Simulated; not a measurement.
# O6Ge2Pt2, LDA: a self-consistent calculation at fixed positions

Program: an electronic-structure code (development build), plane waves with its own PAW datasets. The cell is a known structure type with other elements put in, at an estimated volume, with no exact symmetry. It was generated, and needn't be a real material.

## Input

Lengths are in Å, energies in eV and positions fractional. Keys for the starting density, mixing and convergence are left out.

```yaml
crystal:
  lattice:
    - [4.79859919, 0.00366656, 0.00086814]
    - [0.00645608, 8.42078954, 0.01373873]
    - [0.00053058, 0.0047703, 2.91939986]
  atoms:
    - { symbol: O, position: [0.848304, 0.256125, 0.972668] }
    - { symbol: O, position: [0.119739, 0.756965, 0.993454] }
    - { symbol: O, position: [0.274356, 0.09267, 0.474629] }
    - { symbol: O, position: [0.709376, 0.912659, 0.493851] }
    - { symbol: O, position: [0.292946, 0.413481, 0.533091] }
    - { symbol: O, position: [0.71967, 0.590989, 0.5215] }
    - { symbol: Ge, position: [0.070252, 0.254178, 0.520949] }
    - { symbol: Ge, position: [0.916621, 0.746734, 0.484032] }
    - { symbol: Pt, position: [0.498092, 0.994786, 0.969736] }
    - { symbol: Pt, position: [0.520921, 0.499808, 0.98641] }
kpoints:
  mp_grid: { grid: [4, 2, 6], shift: [0.0, 0.0, 0.0] }
magnetization:
  spin_polarized: false
scf:
  occupations: { method: fermi_dirac }
  lower_state_search: "off"
hamiltonian:
  pseudopotentials: { kind: paw }
  xc: lda
basis:
  ecutwfc: 420
```

## Result

- Free energy: -36244.7770 eV per cell, -3624.4777 eV per atom (its zero depends on the PAW datasets)
- Energy extrapolated to zero smearing: -36244.7752 eV per cell
- Valence electrons: 100
- k-points at the start of the run: 28
- Spin: not polarised

Electrons near each atom are the smooth valence density's integral over a sphere (radii in Å: O 0.95, Ge 1.40, Pt 1.40). The spheres may overlap, only waves up to 11 Å⁻¹ are summed, and the values aren't ionic charges.

| Atom | Electrons |
|---|---|
| O 1 | 5.73 |
| O 2 | 5.77 |
| O 3 | 5.89 |
| O 4 | 5.95 |
| O 5 | 5.90 |
| O 6 | 6.05 |
| Ge 7 | 15.20 |
| Ge 8 | 15.63 |
| Pt 9 | 17.69 |
| Pt 10 | 17.83 |

Long-wave Fourier components of the smooth valence density, as its integral over the cell times exp(-iG·r), in electrons:

| h k l | d, Å | Re | Im |
|---|---|---|---|
| 0 1 0 | 8.421 | -0.61 | 0.50 |
| 1 0 0 | 4.799 | -5.97 | 3.23 |
| 0 2 0 | 4.210 | 3.76 | 1.60 |
| 1 1 0 | 4.172 | -13.3 | -2.38 |
| 1 -1 0 | 4.166 | 12.7 | -2.09 |
| 1 2 0 | 3.167 | -46.9 | -0.72 |
| 1 -2 0 | 3.162 | -47.4 | 0.88 |
| 0 0 1 | 2.919 | -6.00 | 4.78 |
| 0 3 0 | 2.807 | 0.97 | 0.98 |
| 0 1 1 | 2.761 | 2.73 | -0.56 |
| 0 1 -1 | 2.756 | -2.19 | 1.24 |
| 1 0 1 | 2.494 | -24.3 | -1.03 |
| 1 0 -1 | 2.494 | -24.7 | 2.64 |
| 1 3 0 | 2.425 | -10.9 | -1.02 |

This state isn't known to be the ground state.
